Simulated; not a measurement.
# Sr4Zn4As6, PBE: a self-consistent calculation at fixed positions

Program: an electronic-structure code (development build), plane waves with its own PAW datasets. The cell is a crystal's, with a point defect. It was generated, and needn't be a real material.

## Input

Lengths are in Å, energies in eV and positions fractional. Keys for the starting density, mixing and convergence are left out.

```yaml
crystal:
  lattice:
    - [0.017233, 4.366958, -0.135089]
    - [8.094002, -2.150807, 0.224464]
    - [-1.210898, 2.483857, -9.678877]
  atoms:
    - { symbol: Sr, position: [0.303009, 0.862926, 0.321768] }
    - { symbol: Sr, position: [0.759173, 0.121541, 0.644005] }
    - { symbol: Sr, position: [0.38669, 0.734015, 0.95466] }
    - { symbol: Sr, position: [0.682959, 0.256237, 0.048258] }
    - { symbol: Zn, position: [0.022631, 0.758043, 0.684107] }
    - { symbol: Zn, position: [0.989406, 0.273232, 0.31563] }
    - { symbol: As, position: [0.349471, 0.47211, 0.667648] }
    - { symbol: Zn, position: [0.58337, 0.524804, 0.352567] }
    - { symbol: As, position: [0.050149, 0.015736, 0.863447] }
    - { symbol: As, position: [0.976722, 0.975397, 0.126564] }
    - { symbol: As, position: [0.143687, 0.473629, 0.19053] }
    - { symbol: As, position: [0.856284, 0.497966, 0.802342] }
    - { symbol: Zn, position: [0.42192, 0.226036, 0.456429] }
    - { symbol: As, position: [0.635133, 0.755753, 0.555475] }
kpoints:
  mp_grid: { grid: [5, 3, 2], shift: [0.0, 0.5, 0.5] }
magnetization:
  spin_polarized: false
scf:
  occupations: { method: cold, width: 0.0121 }
  lower_state_search: "off"
hamiltonian:
  pseudopotentials: { kind: paw }
  xc: pbe
basis:
  ecutwfc: 420
```

## Result

- Free energy: -56596.3177 eV per cell, -4042.5941 eV per atom (its zero depends on the PAW datasets)
- Energy extrapolated to zero smearing: -56596.3177 eV per cell
- Valence electrons: 178
- k-points at the start of the run: 15
- Spin: not polarised

Electrons near each atom are the smooth valence density's integral over a sphere (radii in Å: Sr 1.40, Zn 1.40, As 1.40). The spheres may overlap, only waves up to 11 Å⁻¹ are summed, and the values aren't ionic charges.

| Atom | Electrons |
|---|---|
| Sr 1 | 8.06 |
| Sr 2 | 8.10 |
| Sr 3 | 8.07 |
| Sr 4 | 8.10 |
| Zn 5 | 11.38 |
| Zn 6 | 11.48 |
| As 7 | 14.13 |
| Zn 8 | 11.15 |
| As 9 | 14.07 |
| As 10 | 14.05 |
| As 11 | 14.32 |
| As 12 | 14.30 |
| Zn 13 | 11.31 |
| As 14 | 14.19 |

Long-wave Fourier components of the smooth valence density, as its integral over the cell times exp(-iG·r), in electrons:

| h k l | d, Å | Re | Im |
|---|---|---|---|
| 0 0 1 | 9.572 | -10.7 | 4.65 |
| 0 1 0 | 8.018 | -13.0 | 1.04 |
| 0 1 -1 | 6.641 | 31.8 | -0.44 |
| 0 1 1 | 5.748 | -4.67 | -2.80 |
| 0 0 2 | 4.786 | -20.3 | -6.35 |
| 0 1 -2 | 4.401 | 12.7 | 2.26 |
| 1 -1 1 | 4.180 | 2.59 | 3.29 |
| 1 0 1 | 4.146 | 19.8 | -1.19 |
| 1 0 0 | 4.106 | 16.5 | -1.11 |
| 1 -1 0 | 4.012 | 17.8 | 6.78 |
| 0 2 0 | 4.009 | 13.5 | 7.31 |
| 0 2 -1 | 3.906 | 15.6 | 0.17 |
| 0 1 2 | 3.869 | 32.9 | 0.53 |
| 1 -1 2 | 3.672 | 31.8 | -5.96 |

This state isn't known to be the ground state.
